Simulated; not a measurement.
# Fe2C2O6, PBE +U: a self-consistent calculation at fixed positions

Program: an electronic-structure code (development build), plane waves with its own PAW datasets. The cell matches entry 9015324 of the Crystallography Open Database, at 1.038 times its volume per atom.

## Input

Lengths are in Å, energies in eV and positions fractional. Keys for the starting density, mixing and convergence are left out.

```yaml
crystal:
  lattice:
    - [2.3615515, 1.36344155, 5.12007048]
    - [-2.3615515, 1.36344155, 5.12007048]
    - [0.0, -2.72688311, 5.12007048]
  atoms:
    - { symbol: Fe, position: [0.0, 0.0, 0.0], spin: 0.48 }
    - { symbol: Fe, position: [0.5, 0.5, 0.5], spin: -0.48 }
    - { symbol: C, position: [0.25, 0.25, 0.25] }
    - { symbol: C, position: [0.75, 0.75, 0.75] }
    - { symbol: O, position: [0.523, 0.977, 0.25] }
    - { symbol: O, position: [0.25, 0.523, 0.977] }
    - { symbol: O, position: [0.977, 0.25, 0.523] }
    - { symbol: O, position: [0.477, 0.023, 0.75] }
    - { symbol: O, position: [0.75, 0.477, 0.023] }
    - { symbol: O, position: [0.023, 0.75, 0.477] }
kpoints:
  mp_grid: { grid: [5, 5, 5], shift: [0.0, 0.0, 0.0] }
magnetization:
  spin_polarized: true
scf:
  occupations: { method: fermi_dirac }
hamiltonian:
  pseudopotentials: { kind: paw }
  xc: pbe
  hubbard:
    projectors: all-electron-ortho-atomic
    sites: [{ species: Fe, l: d, u_eff: 5.0 }]
basis:
  ecutwfc: 420
```

## Result

- Free energy: -12862.8886 eV per cell, -1286.2889 eV per atom (its zero depends on the PAW datasets)
- Energy extrapolated to zero smearing: -12862.8886 eV per cell
- Valence electrons: 76
- k-points at the start of the run: 63 (the crystal's symmetry wasn't imposed)
- Spin: collinear
- Total spin moment of the cell: about 0.0 μB

Electrons near each atom are the smooth valence density's integral over a sphere (radii in Å: Fe 1.40, C 1.06, O 0.95). The spheres may overlap, only waves up to 11 Å⁻¹ are summed, and the values aren't ionic charges. The spin moments are the program's own, from other spheres that don't overlap.

| Atom | Electrons | Spin moment, μB |
|---|---|---|
| Fe 1 | 15.20 | 3.50 |
| Fe 2 | 15.20 | -3.50 |
| C 3 | 5.92 | 0.00 |
| C 4 | 5.92 | 0.00 |
| O 5 | 5.98 | 0.00 |
| O 6 | 5.98 | 0.00 |
| O 7 | 5.98 | 0.00 |
| O 8 | 5.98 | 0.00 |
| O 9 | 5.98 | 0.00 |
| O 10 | 5.98 | 0.00 |

Long-wave Fourier components of the smooth valence density, as its integral over the cell times exp(-iG·r), in electrons:

| h k l | d, Å | Re | Im |
|---|---|---|---|
| 0 1 0 | 3.953 | 0.03 | 0.00 |
| 0 0 1 | 3.953 | -0.03 | 0.00 |
| 0 1 1 | 3.610 | 12.8 | 0.00 |
| 1 0 1 | 3.610 | 12.9 | 0.00 |
| 1 1 0 | 3.610 | 12.9 | 0.00 |
| 2 1 1 | 2.800 | 31.5 | 0.00 |
| 1 2 1 | 2.800 | 31.5 | 0.00 |
| 1 1 2 | 2.800 | 31.5 | 0.00 |
| 2 2 2 | 2.560 | -6.58 | 0.00 |
| 2 1 2 | 2.456 | -0.18 | 0.00 |
| 2 2 1 | 2.456 | 0.18 | 0.00 |
| 1 -1 0 | 2.362 | 13.0 | 0.00 |
| 1 0 -1 | 2.362 | 13.0 | 0.00 |
| 0 1 -1 | 2.362 | 13.0 | 0.00 |

This state isn't known to be the ground state.
